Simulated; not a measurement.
# LiBiF6, PBE: a self-consistent calculation at fixed positions

Program: an electronic-structure code (development build), plane waves with its own PAW datasets. The cell is strained, with displaced atoms. It was generated, and needn't be a real material.

## Input

Lengths are in Å, energies in eV and positions fractional. Keys for the starting density, mixing and convergence are left out.

```yaml
crystal:
  lattice:
    - [5.254805, -0.020821, 0.04063]
    - [-2.645434, 4.596714, -0.008788]
    - [0.048592, -3.045552, 4.697219]
  atoms:
    - { symbol: Li, position: [0.531628, 0.030698, 0.503854] }
    - { symbol: Bi, position: [0.996972, 0.014861, 0.997311] }
    - { symbol: F, position: [0.42858, 0.21032, 0.261429] }
    - { symbol: F, position: [0.01115, 0.450275, 0.285092] }
    - { symbol: F, position: [0.78866, 0.841156, 0.244324] }
    - { symbol: F, position: [0.590553, 0.795788, 0.742422] }
    - { symbol: F, position: [0.023465, 0.602414, 0.749188] }
    - { symbol: F, position: [0.189195, 0.191285, 0.749847] }
kpoints:
  mp_grid: { grid: [4, 5, 4], shift: [0.5, 0.0, 0.5] }
magnetization:
  spin_polarized: false
scf:
  occupations: { method: gaussian, width: 0.1891 }
  lower_state_search: "off"
hamiltonian:
  pseudopotentials: { kind: paw }
  xc: pbe
basis:
  ecutwfc: 420
```

## Result

- Free energy: -17451.0100 eV per cell, -2181.3762 eV per atom (its zero depends on the PAW datasets)
- Energy extrapolated to zero smearing: -17451.0100 eV per cell
- Valence electrons: 60
- k-points at the start of the run: 40
- Spin: not polarised

Electrons near each atom are the smooth valence density's integral over a sphere (radii in Å: Li 1.40, Bi 1.40, F 0.96). The spheres may overlap, only waves up to 11 Å⁻¹ are summed, and the values aren't ionic charges.

| Atom | Electrons |
|---|---|
| Li 1 | 2.39 |
| Bi 2 | 13.11 |
| F 3 | 6.63 |
| F 4 | 6.65 |
| F 5 | 6.68 |
| F 6 | 6.68 |
| F 7 | 6.66 |
| F 8 | 6.67 |

Long-wave Fourier components of the smooth valence density, as the integral over the cell of the density times exp(-iG·r), in electrons:

| h k l | d, Å | Re | Im |
|---|---|---|---|
| 0 0 1 | 4.704 | 6.64 | 0.34 |
| 0 1 -1 | 4.355 | 16.1 | 0.09 |
| 1 0 0 | 4.345 | 13.6 | 0.16 |
| 1 -1 0 | 4.338 | 12.0 | 2.49 |
| 1 -1 1 | 3.858 | 7.84 | 1.89 |
| 0 1 0 | 3.854 | 9.50 | -0.11 |
| 1 0 -1 | 3.793 | 4.59 | -1.26 |
| 1 0 1 | 2.809 | 13.6 | 1.25 |
| 0 1 -2 | 2.789 | 7.78 | -0.09 |
| 1 -1 -1 | 2.779 | 14.0 | -0.36 |
| 1 -2 1 | 2.652 | -8.97 | -1.50 |
| 1 1 -1 | 2.634 | 0.15 | -1.40 |
| 2 -1 0 | 2.627 | -6.32 | 2.09 |
| 1 -1 2 | 2.414 | 1.39 | -2.04 |

This state isn't known to be the ground state.
